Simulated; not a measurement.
# Cu2F4, r2SCAN +U: a self-consistent calculation at fixed positions

Program: an electronic-structure code (development build), plane waves with its own PAW datasets. The cell matches entry 1533167 of the Crystallography Open Database, at 1.026 times its volume per atom.

## Input

Lengths are in Å, energies in eV and positions fractional. Keys for the starting density, mixing and convergence are left out.

```yaml
crystal:
  lattice:
    - [3.33777816, 0.0, 0.0]
    - [0.0, 4.6087363, 0.0]
    - [-2.79454443, 0.0, 4.63074607]
  atoms:
    - { symbol: Cu, position: [0.0, 0.0, 0.0] }
    - { symbol: Cu, position: [0.0, 0.5, 0.5] }
    - { symbol: F, position: [0.2558, 0.2968, 0.2951] }
    - { symbol: F, position: [0.7442, 0.7968, 0.2049] }
    - { symbol: F, position: [0.7442, 0.7032, 0.7049] }
    - { symbol: F, position: [0.2558, 0.2032, 0.7951] }
kpoints:
  mp_grid: { grid: [6, 4, 4], shift: [0.5, 0.5, 0.5] }
magnetization:
  spin_polarized: true
scf:
  occupations: { method: fermi_dirac }
hamiltonian:
  pseudopotentials: { kind: paw }
  xc: r2scan
  hubbard:
    projectors: all-electron-ortho-atomic
    sites: [{ species: Cu, l: d, u_eff: 1.19 }]
basis:
  ecutwfc: 500
```

## Result

- Free energy: -16500.5307 eV per cell, -2750.0885 eV per atom (its zero depends on the PAW datasets)
- Energy extrapolated to zero smearing: -16500.5307 eV per cell
- Valence electrons: 66
- k-points at the start of the run: 48 (the crystal's symmetry wasn't imposed)
- Spin: collinear
- Total spin moment of the cell: about 0.0 μB

Electrons near each atom are the smooth valence density's integral over a sphere (radii in Å: Cu 1.40, F 0.96). The spheres may overlap, only waves up to 11 Å⁻¹ are summed, and the values aren't ionic charges. The spin moments are the program's own, from other spheres that don't overlap.

| Atom | Electrons | Spin moment, μB |
|---|---|---|
| Cu 1 | 18.66 | -0.77 |
| Cu 2 | 18.66 | 0.77 |
| F 3 | 6.74 | 0.00 |
| F 4 | 6.74 | 0.00 |
| F 5 | 6.74 | 0.00 |
| F 6 | 6.74 | 0.00 |

Long-wave Fourier components of the smooth valence density, as its integral over the cell times exp(-iG·r), in electrons:

| h k l | d, Å | Re | Im |
|---|---|---|---|
| 0 1 1 | 3.267 | 31.5 | 0.00 |
| 0 1 -1 | 3.267 | 31.5 | 0.00 |
| 1 0 0 | 2.858 | 27.3 | 0.00 |
| 1 1 -1 | 2.691 | 21.6 | 0.00 |
| 1 -1 -1 | 2.691 | 21.6 | 0.00 |
| 1 0 -2 | 2.558 | 16.6 | 0.00 |
| 1 1 0 | 2.429 | -18.2 | 0.00 |
| 1 -1 0 | 2.429 | 18.2 | 0.00 |
| 0 0 2 | 2.315 | 9.73 | 0.00 |
| 0 2 0 | 2.304 | 9.94 | 0.00 |
| 1 1 -2 | 2.237 | 14.8 | 0.00 |
| 1 -1 -2 | 2.237 | -14.8 | 0.00 |
| 0 1 2 | 2.069 | 8.60 | 0.00 |
| 0 1 -2 | 2.069 | -8.60 | 0.00 |

This state isn't known to be the ground state.
